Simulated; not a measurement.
# KMgF3, r2SCAN: a self-consistent calculation at fixed positions

Program: an electronic-structure code (development build), plane waves with its own PAW datasets. The cell is a known structure type with other elements put in, at an estimated volume, with no exact symmetry. It was generated, and needn't be a real material.

## Input

Lengths are in Å, energies in eV and positions fractional. Keys for the starting density, mixing and convergence are left out.

```yaml
crystal:
  lattice:
    - [3.93446424, 0.00013941, -0.00377001]
    - [0.00013941, 3.93507724, -0.00051117]
    - [-0.00377001, -0.00051117, 3.92699541]
  atoms:
    - { symbol: K, position: [0.503632, 0.453132, 0.530447] }
    - { symbol: Mg, position: [0.99498, 0.94457, 0.967113] }
    - { symbol: F, position: [0.458793, 0.995879, 0.017265] }
    - { symbol: F, position: [0.97523, 0.461898, 0.990063] }
    - { symbol: F, position: [0.981873, 0.988234, 0.5096] }
kpoints:
  mp_grid: { grid: [5, 5, 5], shift: [0.0, 0.5, 0.0] }
magnetization:
  spin_polarized: false
scf:
  occupations: { method: fermi_dirac, width: 0.0156 }
  lower_state_search: "off"
hamiltonian:
  pseudopotentials: { kind: paw }
  xc: r2scan
basis:
  ecutwfc: 500
```

## Result

- Free energy: -5906.9195 eV per cell, -1181.3839 eV per atom (its zero depends on the PAW datasets)
- Energy extrapolated to zero smearing: -5906.9195 eV per cell
- Valence electrons: 40
- k-points at the start of the run: 63
- Spin: not polarised

Electrons near each atom are the smooth valence density's integral over a sphere (radii in Å: K 1.40, Mg 1.40, F 0.96). The spheres may overlap, only waves up to 11 Å⁻¹ are summed, and the values aren't ionic charges.

| Atom | Electrons |
|---|---|
| K 1 | 7.89 |
| Mg 2 | 10.35 |
| F 3 | 6.80 |
| F 4 | 6.80 |
| F 5 | 6.81 |

Long-wave Fourier components of the smooth valence density, as its integral over the cell times exp(-iG·r), in electrons:

| h k l | d, Å | Re | Im |
|---|---|---|---|
| 0 1 0 | 3.935 | 7.79 | 0.01 |
| 1 0 0 | 3.934 | 7.92 | 0.45 |
| 0 0 1 | 3.927 | 7.73 | 2.89 |
| 1 1 0 | 2.782 | 6.10 | 1.24 |
| 1 -1 0 | 2.782 | 5.81 | -4.21 |
| 1 0 -1 | 2.782 | 6.47 | -2.80 |
| 0 1 -1 | 2.780 | 5.70 | 2.21 |
| 0 1 1 | 2.779 | 5.39 | 2.03 |
| 1 0 1 | 2.777 | 5.86 | 0.70 |
| 1 1 -1 | 2.272 | -10.1 | -4.96 |
| 1 -1 -1 | 2.271 | -11.6 | -4.03 |
| 1 -1 1 | 2.269 | -10.7 | 0.70 |
| 1 1 1 | 2.269 | -11.6 | -0.24 |
| 0 2 0 | 1.968 | 18.2 | 7.87 |

This state isn't known to be the ground state.
